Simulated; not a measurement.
# MnN2Cl2, r2SCAN: a self-consistent calculation at fixed positions

Program: an electronic-structure code (development build), plane waves with its own PAW datasets. The cell is a known structure type with other elements put in, at an estimated volume. It was generated, and needn't be a real material.

## Input

Lengths are in Å, energies in eV and positions fractional. Keys for the starting density, mixing and convergence are left out.

```yaml
crystal:
  lattice:
    - [-3.78564083, 0.0, 0.0]
    - [0.0, -3.96261518, 3.90966584]
    - [0.0, 3.96261518, 3.90966584]
  atoms:
    - { symbol: Mn, position: [0.0, 0.0, 0.0] }
    - { symbol: "N", position: [0.0, 0.75, 0.25] }
    - { symbol: "N", position: [0.0, 0.25, 0.75] }
    - { symbol: Cl, position: [0.5, 0.226, 0.226] }
    - { symbol: Cl, position: [0.5, 0.774, 0.774] }
kpoints:
  mp_grid: { grid: [5, 3, 3], shift: [0.5, 0.5, 0.5] }
magnetization:
  spin_polarized: false
scf:
  occupations: { method: gaussian, width: 0.0122 }
  lower_state_search: "off"
hamiltonian:
  pseudopotentials: { kind: paw }
  xc: r2scan
basis:
  ecutwfc: 500
```

## Result

- Free energy: -6831.8570 eV per cell, -1366.3714 eV per atom (its zero depends on the PAW datasets)
- Energy extrapolated to zero smearing: -6831.8556 eV per cell
- Valence electrons: 39
- k-points at the start of the run: 12
- Spin: not polarised

Electrons near each atom are the smooth valence density's integral over a sphere (radii in Å: Mn 1.40, N 1.02, Cl 1.28). The spheres may overlap, only waves up to 11 Å⁻¹ are summed, and the values aren't ionic charges.

| Atom | Electrons |
|---|---|
| Mn 1 | 14.37 |
| N 2 | 4.20 |
| N 3 | 4.20 |
| Cl 4 | 6.04 |
| Cl 5 | 6.04 |

Long-wave Fourier components of the smooth valence density, as its integral over the cell times exp(-iG·r), in electrons:

| h k l | d, Å | Re | Im |
|---|---|---|---|
| 0 0 1 | 5.566 | 14.7 | 0.00 |
| 0 1 0 | 5.566 | 14.7 | 0.00 |
| 0 1 -1 | 3.963 | 13.3 | 0.00 |
| 0 1 1 | 3.910 | 10.6 | 0.00 |
| 1 0 0 | 3.786 | 10.0 | 0.00 |
| 1 0 1 | 3.130 | 9.34 | 0.00 |
| 1 0 -1 | 3.130 | 9.34 | 0.00 |
| 1 1 0 | 3.130 | 9.34 | 0.00 |
| 1 -1 0 | 3.130 | 9.34 | 0.00 |
| 0 0 2 | 2.783 | -1.84 | 0.00 |
| 0 2 0 | 2.783 | -1.84 | 0.00 |
| 1 1 -1 | 2.737 | -2.02 | 0.00 |
| 1 -1 1 | 2.737 | -2.02 | 0.00 |
| 1 1 1 | 2.720 | 21.2 | 0.00 |

This state isn't known to be the ground state.
